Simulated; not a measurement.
# Au3Ga3Mg3, PBE: a self-consistent calculation at fixed positions

Program: an electronic-structure code (development build), plane waves with its own PAW datasets. The cell is strained, with displaced atoms. It was generated, and needn't be a real material.

## Input

Lengths are in Å, energies in eV and positions fractional. Keys for the starting density, mixing and convergence are left out.

```yaml
crystal:
  lattice:
    - [7.545556, 0.01288, 0.022151]
    - [-3.761624, 6.472891, -0.036809]
    - [0.010142, -0.013606, 3.426073]
  atoms:
    - { symbol: Au, position: [0.014769, 0.00153, 0.005624] }
    - { symbol: Au, position: [0.336711, 0.655766, 0.470225] }
    - { symbol: Au, position: [0.658645, 0.334762, 0.485676] }
    - { symbol: Ga, position: [0.303133, 0.023268, 0.451192] }
    - { symbol: Ga, position: [0.717564, 0.721116, 0.478572] }
    - { symbol: Ga, position: [0.972187, 0.25981, 0.499443] }
    - { symbol: Mg, position: [0.620847, 0.019396, 0.995903] }
    - { symbol: Mg, position: [0.381921, 0.388281, 0.971452] }
    - { symbol: Mg, position: [0.009894, 0.605986, 0.988891] }
kpoints:
  mp_grid: { grid: [3, 3, 5], shift: [0.0, 0.0, 0.0] }
magnetization:
  spin_polarized: false
scf:
  occupations: { method: fermi_dirac }
  lower_state_search: "off"
hamiltonian:
  pseudopotentials: { kind: paw }
  xc: pbe
basis:
  ecutwfc: 420
```

## Result

- Free energy: -56572.0273 eV per cell, -6285.7808 eV per atom (its zero depends on the PAW datasets)
- Energy extrapolated to zero smearing: -56571.9630 eV per cell
- Valence electrons: 126
- k-points at the start of the run: 23
- Spin: not polarised

Electrons near each atom are the smooth valence density's integral over a sphere (radii in Å: Au 1.40, Ga 1.40, Mg 1.40). The spheres may overlap, only waves up to 11 Å⁻¹ are summed, and the values aren't ionic charges.

| Atom | Electrons |
|---|---|
| Au 1 | 17.93 |
| Au 2 | 17.88 |
| Au 3 | 18.01 |
| Ga 4 | 12.03 |
| Ga 5 | 11.95 |
| Ga 6 | 11.99 |
| Mg 7 | 8.91 |
| Mg 8 | 8.98 |
| Mg 9 | 8.89 |

Long-wave Fourier components of the smooth valence density, as its integral over the cell times exp(-iG·r), in electrons:

| h k l | d, Å | Re | Im |
|---|---|---|---|
| 1 0 0 | 6.530 | 0.05 | 0.16 |
| 1 -1 0 | 6.511 | 3.36 | -0.43 |
| 0 1 0 | 6.479 | 2.66 | -3.94 |
| 2 -1 0 | 3.773 | 15.3 | 4.60 |
| 1 1 0 | 3.754 | 18.7 | -4.12 |
| 1 -2 0 | 3.743 | 18.9 | -9.30 |
| 0 0 1 | 3.426 | -19.1 | -6.29 |
| 2 0 0 | 3.265 | 2.40 | 1.78 |
| 2 -2 0 | 3.255 | 0.98 | -1.60 |
| 0 2 0 | 3.240 | 2.57 | -7.47 |
| 1 -1 1 | 3.043 | 10.6 | -0.05 |
| 0 1 -1 | 3.039 | 11.8 | 3.22 |
| 1 0 1 | 3.035 | 15.0 | -1.71 |
| 1 0 -1 | 3.032 | 18.3 | -5.40 |

This state isn't known to be the ground state.
